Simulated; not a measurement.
# CeRbTe2H4Ti2Fe2, PBE: a self-consistent calculation at fixed positions

Program: an electronic-structure code (development build), plane waves with its own PAW datasets. The cell is a stack of two films. It was generated, and needn't be a real material.

## Input

Lengths are in Å, energies in eV and positions fractional. Keys for the starting density, mixing and convergence are left out.

```yaml
crystal:
  lattice:
    - [4.739447, 0.080994, 0.043905]
    - [-1.547453, -4.406713, -0.051538]
    - [0.106222, 0.098524, 11.817481]
  atoms:
    - { symbol: Ce, position: [0.518595, 0.545066, 0.244419] }
    - { symbol: Rb, position: [0.166348, 0.868629, 0.585351] }
    - { symbol: Te, position: [0.159745, 0.857609, 0.100907] }
    - { symbol: Te, position: [0.834524, 0.207804, 0.393031] }
    - { symbol: H, position: [0.945849, 0.446296, 0.764994] }
    - { symbol: Ti, position: [0.157226, 0.69713, 0.893865] }
    - { symbol: Ti, position: [0.707964, 0.164185, 0.898168] }
    - { symbol: H, position: [0.93007, 0.935238, 0.759034] }
    - { symbol: H, position: [0.43523, 0.435468, 0.895816] }
    - { symbol: H, position: [0.439458, 0.921464, 0.765052] }
    - { symbol: Fe, position: [0.661791, 0.639031, 0.757791] }
    - { symbol: Fe, position: [0.203209, 0.233341, 0.759529] }
kpoints:
  mp_grid: { grid: [4, 4, 2], shift: [0.0, 0.5, 0.0] }
magnetization:
  spin_polarized: false
scf:
  occupations: { method: fermi_dirac }
  lower_state_search: "off"
hamiltonian:
  pseudopotentials: { kind: paw }
  xc: pbe
basis:
  ecutwfc: 420
```

## Result

- Free energy: -37826.3254 eV per cell, -3152.1938 eV per atom (its zero depends on the PAW datasets)
- Energy extrapolated to zero smearing: -37825.9721 eV per cell
- Valence electrons: 113
- k-points at the start of the run: 16
- Spin: not polarised

Electrons near each atom are the smooth valence density's integral over a sphere (radii in Å: Ce 1.40, Rb 1.40, Te 1.40, H 0.66, Ti 1.40, Fe 1.40). The spheres may overlap, only waves up to 11 Å⁻¹ are summed, and the values aren't ionic charges.

| Atom | Electrons |
|---|---|
| Ce 1 | 9.24 |
| Rb 2 | 7.57 |
| Te 3 | 14.24 |
| Te 4 | 14.16 |
| H 5 | 0.68 |
| Ti 6 | 11.00 |
| Ti 7 | 10.73 |
| H 8 | 0.82 |
| H 9 | 0.61 |
| H 10 | 0.64 |
| Fe 11 | 15.85 |
| Fe 12 | 15.90 |

Long-wave Fourier components of the smooth valence density, as its integral over the cell times exp(-iG·r), in electrons:

| h k l | d, Å | Re | Im |
|---|---|---|---|
| 0 0 1 | 11.815 | 14.5 | 23.3 |
| 0 0 2 | 5.907 | -24.5 | 17.9 |
| 1 0 0 | 4.445 | 8.11 | -4.40 |
| 0 1 0 | 4.379 | 2.29 | 1.99 |
| 1 0 1 | 4.176 | 3.65 | -11.7 |
| 1 0 -1 | 4.144 | -5.59 | -10.9 |
| 0 1 -1 | 4.128 | 0.17 | 16.6 |
| 0 1 1 | 4.084 | 0.56 | 9.12 |
| 0 0 3 | 3.938 | -11.3 | -20.4 |
| 1 -1 0 | 3.861 | 1.92 | -5.85 |
| 1 -1 1 | 3.697 | -4.70 | 4.96 |
| 1 -1 -1 | 3.643 | -7.61 | -24.9 |
| 1 0 2 | 3.571 | -9.42 | -2.35 |
| 0 1 -2 | 3.546 | -5.32 | 8.59 |

This state isn't known to be the ground state.
